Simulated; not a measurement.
# HfCo3B2, PBE: a self-consistent calculation at fixed positions

Program: an electronic-structure code (development build), plane waves with its own PAW datasets. The cell is a known structure type with other elements put in, at an estimated volume. It was generated, and needn't be a real material.

## Input

Lengths are in Å, energies in eV and positions fractional. Keys for the starting density, mixing and convergence are left out.

```yaml
crystal:
  lattice:
    - [2.445408, 4.23557, 0.0]
    - [-2.445408, 4.23557, 0.0]
    - [0.0, 0.0, 3.060406]
  atoms:
    - { symbol: Hf, position: [0.0, 0.0, 0.0] }
    - { symbol: Co, position: [0.5, 0.5, 0.5] }
    - { symbol: Co, position: [0.5, 0.0, 0.5] }
    - { symbol: Co, position: [0.0, 0.5, 0.5] }
    - { symbol: B, position: [0.3333, 0.3334, 0.0] }
    - { symbol: B, position: [0.6666, 0.6667, 0.0] }
kpoints:
  mp_grid: { grid: [4, 4, 6], shift: [0.0, 0.0, 0.5] }
magnetization:
  spin_polarized: false
scf:
  occupations: { method: cold, width: 0.2135 }
  lower_state_search: "off"
hamiltonian:
  pseudopotentials: { kind: paw }
  xc: pbe
basis:
  ecutwfc: 420
```

## Result

- Free energy: -31415.0557 eV per cell, -5235.8426 eV per atom (its zero depends on the PAW datasets)
- Energy extrapolated to zero smearing: -31415.0575 eV per cell
- Valence electrons: 83
- k-points at the start of the run: 21
- Spin: not polarised

Electrons near each atom are the smooth valence density's integral over a sphere (radii in Å: Hf 1.40, Co 1.39, B 1.15). The spheres may overlap, only waves up to 11 Å⁻¹ are summed, and the values aren't ionic charges.

| Atom | Electrons |
|---|---|
| Hf 1 | 23.84 |
| Co 2 | 17.50 |
| Co 3 | 17.50 |
| Co 4 | 17.50 |
| B 5 | 3.09 |
| B 6 | 3.09 |

Long-wave Fourier components of the smooth valence density, as its integral over the cell times exp(-iG·r), in electrons:

| h k l | d, Å | Re | Im |
|---|---|---|---|
| 0 1 0 | 4.236 | 4.27 | 0.00 |
| 1 0 0 | 4.236 | 4.27 | 0.00 |
| 1 1 0 | 4.236 | 4.27 | 0.00 |
| 0 0 1 | 3.060 | -17.9 | 0.00 |
| 0 1 1 | 2.481 | 25.3 | 0.00 |
| 0 1 -1 | 2.481 | 25.3 | 0.00 |
| 1 0 1 | 2.481 | 25.3 | 0.00 |
| 1 0 -1 | 2.481 | 25.3 | 0.00 |
| 1 1 1 | 2.481 | 25.3 | 0.00 |
| 1 1 -1 | 2.481 | 25.3 | 0.00 |
| 1 -1 0 | 2.445 | 5.43 | 0.00 |
| 1 2 0 | 2.445 | 5.43 | 0.00 |
| 2 1 0 | 2.445 | 5.43 | 0.00 |
| 0 2 0 | 2.118 | 42.3 | 0.00 |

This state isn't known to be the ground state.
